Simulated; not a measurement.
# Pt2Sb2, PBE: a self-consistent calculation at fixed positions

Program: an electronic-structure code (development build), plane waves with its own PAW datasets. The cell is strained, with displaced atoms. It was generated, and needn't be a real material.

## Input

Lengths are in Å, energies in eV and positions fractional. Keys for the starting density, mixing and convergence are left out.

```yaml
crystal:
  lattice:
    - [2.114114, 3.648602, 0.026568]
    - [-2.048478, 3.610707, 0.011324]
    - [0.020196, 0.028986, 5.500137]
  atoms:
    - { symbol: Pt, position: [0.966487, 0.017914, 0.047563] }
    - { symbol: Pt, position: [0.982182, 0.946626, 0.439003] }
    - { symbol: Sb, position: [0.30824, 0.352524, 0.284464] }
    - { symbol: Sb, position: [0.620324, 0.804691, 0.768193] }
kpoints:
  mp_grid: { grid: [5, 5, 4], shift: [0.5, 0.5, 0.0] }
magnetization:
  spin_polarized: false
scf:
  occupations: { method: fermi_dirac }
  lower_state_search: "off"
hamiltonian:
  pseudopotentials: { kind: paw }
  xc: pbe
basis:
  ecutwfc: 420
```

## Result

- Free energy: -38012.4330 eV per cell, -9503.1082 eV per atom (its zero depends on the PAW datasets)
- Energy extrapolated to zero smearing: -38012.3912 eV per cell
- Valence electrons: 66
- k-points at the start of the run: 51
- Spin: not polarised

Electrons near each atom are the smooth valence density's integral over a sphere (radii in Å: Pt 1.40, Sb 1.40). The spheres may overlap, only waves up to 11 Å⁻¹ are summed, and the values aren't ionic charges.

| Atom | Electrons |
|---|---|
| Pt 1 | 17.54 |
| Pt 2 | 17.78 |
| Sb 3 | 13.51 |
| Sb 4 | 13.13 |

Long-wave Fourier components of the smooth valence density, as its integral over the cell times exp(-iG·r), in electrons:

| h k l | d, Å | Re | Im |
|---|---|---|---|
| 0 0 1 | 5.500 | -0.80 | -10.0 |
| 1 0 0 | 3.639 | 13.9 | 1.55 |
| 1 1 0 | 3.629 | 9.49 | 10.7 |
| 0 1 0 | 3.583 | 21.5 | 4.21 |
| 1 0 1 | 3.051 | -13.1 | -7.06 |
| 1 1 1 | 3.044 | 14.9 | -15.7 |
| 1 0 -1 | 3.019 | 13.1 | 14.1 |
| 1 1 -1 | 3.015 | -12.1 | 4.65 |
| 0 1 -1 | 3.003 | 16.5 | -3.13 |
| 0 1 1 | 3.001 | -11.9 | -0.97 |
| 0 0 2 | 2.750 | 0.02 | 6.64 |
| 1 0 2 | 2.206 | 20.0 | 2.07 |
| 1 1 2 | 2.203 | 16.2 | -1.44 |
| 0 1 -2 | 2.183 | 13.9 | 0.34 |

This state isn't known to be the ground state.
